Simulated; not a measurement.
# Cs2Gd2Hg2Se6, PBE: a self-consistent calculation at fixed positions

Program: an electronic-structure code (development build), plane waves with its own PAW datasets. The cell is strained, with displaced atoms. It was generated, and needn't be a real material.

## Input

Lengths are in Å, energies in eV and positions fractional. Keys for the starting density, mixing and convergence are left out.

```yaml
crystal:
  lattice:
    - [4.450567, 0.016878, -0.024507]
    - [2.193952, -7.981461, 0.01085]
    - [0.063693, 0.032345, -11.152445]
  atoms:
    - { symbol: Cs, position: [0.745028, 0.512434, 0.75311] }
    - { symbol: Cs, position: [0.246507, 0.491095, 0.281597] }
    - { symbol: Gd, position: [0.984039, 0.019324, 0.974416] }
    - { symbol: Gd, position: [0.057055, 0.997481, 0.495978] }
    - { symbol: Hg, position: [0.398001, 0.094157, 0.728155] }
    - { symbol: Hg, position: [0.474498, 0.939263, 0.264416] }
    - { symbol: Se, position: [0.412964, 0.255548, 0.989804] }
    - { symbol: Se, position: [0.590206, 0.723616, 0.463754] }
    - { symbol: Se, position: [0.604411, 0.763165, 0.085131] }
    - { symbol: Se, position: [0.375985, 0.286364, 0.561085] }
    - { symbol: Se, position: [0.116479, 0.862214, 0.704382] }
    - { symbol: Se, position: [0.953685, 0.086623, 0.273481] }
kpoints:
  mp_grid: { grid: [4, 3, 2], shift: [0.0, 0.0, 0.0] }
magnetization:
  spin_polarized: false
scf:
  occupations: { method: fermi_dirac }
  lower_state_search: "off"
hamiltonian:
  pseudopotentials: { kind: paw }
  xc: pbe
basis:
  ecutwfc: 420
```

## Result

- Free energy: -90444.2498 eV per cell, -7537.0208 eV per atom (its zero depends on the PAW datasets)
- Energy extrapolated to zero smearing: -90443.3624 eV per cell
- Valence electrons: 190
- k-points at the start of the run: 14
- Spin: not polarised

Electrons near each atom are the smooth valence density's integral over a sphere (radii in Å: Cs 1.40, Gd 1.40, Hg 1.40, Se 1.40). The spheres may overlap, only waves up to 11 Å⁻¹ are summed, and the values aren't ionic charges.

| Atom | Electrons |
|---|---|
| Cs 1 | 6.69 |
| Cs 2 | 6.69 |
| Gd 3 | 15.71 |
| Gd 4 | 15.94 |
| Hg 5 | 18.66 |
| Hg 6 | 18.82 |
| Se 7 | 14.93 |
| Se 8 | 14.94 |
| Se 9 | 15.01 |
| Se 10 | 15.03 |
| Se 11 | 15.09 |
| Se 12 | 15.29 |

Long-wave Fourier components of the smooth valence density, as its integral over the cell times exp(-iG·r), in electrons:

| h k l | d, Å | Re | Im |
|---|---|---|---|
| 0 0 1 | 11.152 | -13.4 | -2.76 |
| 0 1 0 | 7.990 | 67.5 | -1.12 |
| 0 1 -1 | 6.513 | -16.0 | -1.73 |
| 0 1 1 | 6.477 | 13.5 | -10.7 |
| 0 0 2 | 5.576 | 2.11 | -11.3 |
| 0 1 -2 | 4.585 | -16.1 | -5.64 |
| 0 1 2 | 4.560 | -9.63 | -4.56 |
| 1 0 0 | 4.296 | -22.0 | -21.2 |
| 1 1 0 | 4.279 | -5.37 | -14.3 |
| 1 0 1 | 4.025 | 16.3 | 16.7 |
| 1 1 1 | 4.007 | -19.1 | 10.6 |
| 0 2 0 | 3.995 | 6.05 | -0.66 |
| 1 0 -1 | 3.992 | -19.7 | 7.06 |
| 1 1 -1 | 3.982 | 10.7 | 5.93 |

This state isn't known to be the ground state.
